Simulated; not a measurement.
# LiZnP, r2SCAN: a self-consistent calculation at fixed positions

Program: an electronic-structure code (development build), plane waves with its own PAW datasets. The cell is strained, with displaced atoms. It was generated, and needn't be a real material.

## Input

Lengths are in Å, energies in eV and positions fractional. Keys for the starting density, mixing and convergence are left out.

```yaml
crystal:
  lattice:
    - [-0.012273, 2.801456, 2.869687]
    - [2.834471, -0.057165, 2.914579]
    - [2.772428, 2.784306, 0.004877]
  atoms:
    - { symbol: Li, position: [0.764, 0.727919, 0.780639] }
    - { symbol: Zn, position: [0.310615, 0.239663, 0.207609] }
    - { symbol: P, position: [0.013964, 0.97146, 0.999445] }
kpoints:
  mp_grid: { grid: [6, 5, 6], shift: [0.0, 0.0, 0.0] }
magnetization:
  spin_polarized: false
scf:
  occupations: { method: fermi_dirac }
  lower_state_search: "off"
hamiltonian:
  pseudopotentials: { kind: paw }
  xc: r2scan
basis:
  ecutwfc: 500
```

## Result

- Free energy: -4291.7745 eV per cell, -1430.5915 eV per atom (its zero depends on the PAW datasets)
- Energy extrapolated to zero smearing: -4291.7745 eV per cell
- Valence electrons: 20
- k-points at the start of the run: 92
- Spin: not polarised

Electrons near each atom are the smooth valence density's integral over a sphere (radii in Å: Li 1.40, Zn 1.40, P 1.39). The spheres may overlap, only waves up to 11 Å⁻¹ are summed, and the values aren't ionic charges.

| Atom | Electrons |
|---|---|
| Li 1 | 3.06 |
| Zn 2 | 11.37 |
| P 3 | 4.74 |

Long-wave Fourier components of the smooth valence density, as the integral over the cell of the density times exp(-iG·r), in electrons:

| h k l | d, Å | Re | Im |
|---|---|---|---|
| 0 1 0 | 3.342 | 2.57 | -6.53 |
| 1 0 0 | 3.274 | -0.91 | -6.43 |
| 1 1 1 | 3.253 | 2.31 | 7.08 |
| 0 0 1 | 3.245 | 4.84 | -6.56 |
| 1 1 0 | 2.889 | -7.98 | 2.65 |
| 1 0 1 | 2.821 | -8.24 | 1.31 |
| 0 1 1 | 2.808 | -7.93 | -2.26 |
| 0 1 -1 | 2.032 | 8.09 | -0.77 |
| 1 2 1 | 2.031 | 8.26 | 0.17 |
| 1 -1 0 | 2.017 | 7.53 | -3.19 |
| 2 1 1 | 2.005 | 7.51 | -3.02 |
| 1 0 -1 | 1.997 | 6.82 | -3.74 |
| 1 1 2 | 1.965 | 7.76 | 0.91 |
| 1 2 0 | 1.753 | 1.63 | 4.15 |

This state isn't known to be the ground state.
